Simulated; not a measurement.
# Au4Pb2P4, a composed functional: a self-consistent calculation at fixed positions

Program: an electronic-structure code (development build), plane waves with its own PAW datasets. The cell is a slab in vacuum. It was generated, and needn't be a real material.

## Input

Lengths are in Å, energies in eV and positions fractional. Keys for the starting density, mixing and convergence are left out.

```yaml
crystal:
  lattice:
    - [3.198478, 0.0, 0.0]
    - [-0.22314, 11.144089, 0.0]
    - [0.0, 0.0, 16.666316]
  atoms:
    - { symbol: Au, position: [0.594099, 0.744121, 0.115536] }
    - { symbol: Au, position: [0.10037, 0.265092, 0.06725] }
    - { symbol: Au, position: [0.607471, 0.003681, 0.254118] }
    - { symbol: Au, position: [0.607798, 0.503688, 0.265713] }
    - { symbol: Pb, position: [0.068161, 0.75164, 0.269843] }
    - { symbol: Pb, position: [0.100663, 0.252497, 0.241212] }
    - { symbol: P, position: [0.582148, 0.964363, 0.132977] }
    - { symbol: P, position: [0.122308, 0.461568, 0.053946] }
    - { symbol: P, position: [0.041307, 0.059698, 0.064008] }
    - { symbol: P, position: [0.696846, 0.56322, 0.123922] }
kpoints:
  mp_grid: { grid: [6, 2, 1], shift: [0.0, 0.5, 0.0] }
magnetization:
  spin_polarized: false
scf:
  occupations: { method: fermi_dirac }
  lower_state_search: "off"
hamiltonian:
  pseudopotentials: { kind: paw }
  xc: { exchange: { b88: 0.53, rpw86: 0.47 }, correlation: lda }
basis:
  ecutwfc: 420
```

## Result

- Free energy: -80451.0482 eV per cell, -8045.1048 eV per atom (its zero depends on the PAW datasets)
- Energy extrapolated to zero smearing: -80450.9412 eV per cell
- Valence electrons: 124
- k-points at the start of the run: 6
- Spin: not polarised

Electrons near each atom are the smooth valence density's integral over a sphere (radii in Å: Au 1.40, Pb 1.40, P 1.39). The spheres may overlap, only waves up to 11 Å⁻¹ are summed, and the values aren't ionic charges.

| Atom | Electrons |
|---|---|
| Au 1 | 18.18 |
| Au 2 | 18.10 |
| Au 3 | 18.07 |
| Au 4 | 17.78 |
| Pb 5 | 12.00 |
| Pb 6 | 11.98 |
| P 7 | 5.41 |
| P 8 | 4.89 |
| P 9 | 4.83 |
| P 10 | 5.38 |

Long-wave Fourier components of the smooth valence density, as its integral over the cell times exp(-iG·r), in electrons:

| h k l | d, Å | Re | Im |
|---|---|---|---|
| 0 0 1 | 16.666 | 43.4 | -94.9 |
| 0 1 0 | 11.144 | -2.47 | 0.10 |
| 0 1 1 | 9.264 | 4.41 | -5.18 |
| 0 1 -1 | 9.264 | -6.47 | -6.47 |
| 0 0 2 | 8.333 | -40.0 | -39.2 |
| 0 1 2 | 6.674 | -1.63 | -11.8 |
| 0 1 -2 | 6.674 | -2.87 | -9.70 |
| 0 2 0 | 5.572 | -10.2 | -0.89 |
| 0 0 3 | 5.555 | 1.64 | 13.3 |
| 0 2 1 | 5.285 | -19.7 | 1.32 |
| 0 2 -1 | 5.285 | -16.7 | -0.33 |
| 0 1 3 | 4.972 | -6.46 | -7.53 |
| 0 1 -3 | 4.972 | -2.66 | -12.8 |
| 0 2 2 | 4.632 | -18.4 | 22.3 |

This state isn't known to be the ground state.
